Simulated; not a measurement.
# Au2Bi4, a composed functional: a self-consistent calculation at fixed positions

Program: an electronic-structure code (development build), plane waves with its own PAW datasets. The cell is a known structure type with other elements put in, then strained and with its atoms displaced. It was generated, and needn't be a real material.

## Input

Lengths are in Å, energies in eV and positions fractional. Keys for the starting density, mixing and convergence are left out.

```yaml
crystal:
  lattice:
    - [-0.012683, -0.039795, 5.753359]
    - [3.771765, -3.773441, 2.894237]
    - [3.746664, 3.735657, -2.910663]
  atoms:
    - { symbol: Au, position: [0.235163, 0.042427, 0.002741] }
    - { symbol: Au, position: [0.805415, 0.99056, 0.04421] }
    - { symbol: Bi, position: [0.634258, 0.508944, 0.819301] }
    - { symbol: Bi, position: [0.183136, 0.165686, 0.498917] }
    - { symbol: Bi, position: [0.341836, 0.510174, 0.211689] }
    - { symbol: Bi, position: [0.812159, 0.821939, 0.503011] }
kpoints:
  mp_grid: { grid: [4, 4, 4], shift: [0.5, 0.0, 0.5] }
magnetization:
  spin_polarized: false
scf:
  occupations: { method: gaussian, width: 0.2211 }
  lower_state_search: "off"
hamiltonian:
  pseudopotentials: { kind: paw }
  xc: { exchange: { rpbe: 0.87, b88: 0.13 }, correlation: pbe }
basis:
  ecutwfc: 420
```

## Result

- Free energy: -75997.1787 eV per cell, -12666.1965 eV per atom (its zero depends on the PAW datasets)
- Energy extrapolated to zero smearing: -75997.1422 eV per cell
- Valence electrons: 98
- k-points at the start of the run: 32
- Spin: not polarised

Electrons near each atom are the smooth valence density's integral over a sphere (radii in Å: Au 1.40, Bi 1.40). The spheres may overlap, only waves up to 11 Å⁻¹ are summed, and the values aren't ionic charges.

| Atom | Electrons |
|---|---|
| Au 1 | 17.80 |
| Au 2 | 17.81 |
| Bi 3 | 12.71 |
| Bi 4 | 12.75 |
| Bi 5 | 12.73 |
| Bi 6 | 12.72 |

Long-wave Fourier components of the smooth valence density, as its integral over the cell times exp(-iG·r), in electrons:

| h k l | d, Å | Re | Im |
|---|---|---|---|
| 0 1 0 | 5.325 | 19.1 | -1.44 |
| 0 0 1 | 5.272 | 15.7 | -5.30 |
| 1 1 -1 | 4.588 | -0.18 | -0.33 |
| 1 0 -1 | 4.579 | 6.23 | 1.94 |
| 1 1 0 | 4.559 | 1.40 | -0.94 |
| 1 0 0 | 4.527 | 1.98 | -1.72 |
| 0 1 1 | 3.759 | 11.2 | -6.18 |
| 0 1 -1 | 3.734 | 11.1 | 0.52 |
| 1 2 -1 | 2.913 | 17.8 | 2.88 |
| 1 2 0 | 2.912 | -26.5 | -0.15 |
| 1 -1 -1 | 2.906 | -17.5 | -0.95 |
| 1 0 -2 | 2.904 | 18.9 | 3.90 |
| 1 1 -2 | 2.901 | -28.7 | -3.99 |
| 1 -1 0 | 2.887 | 32.5 | 0.66 |

This state isn't known to be the ground state.
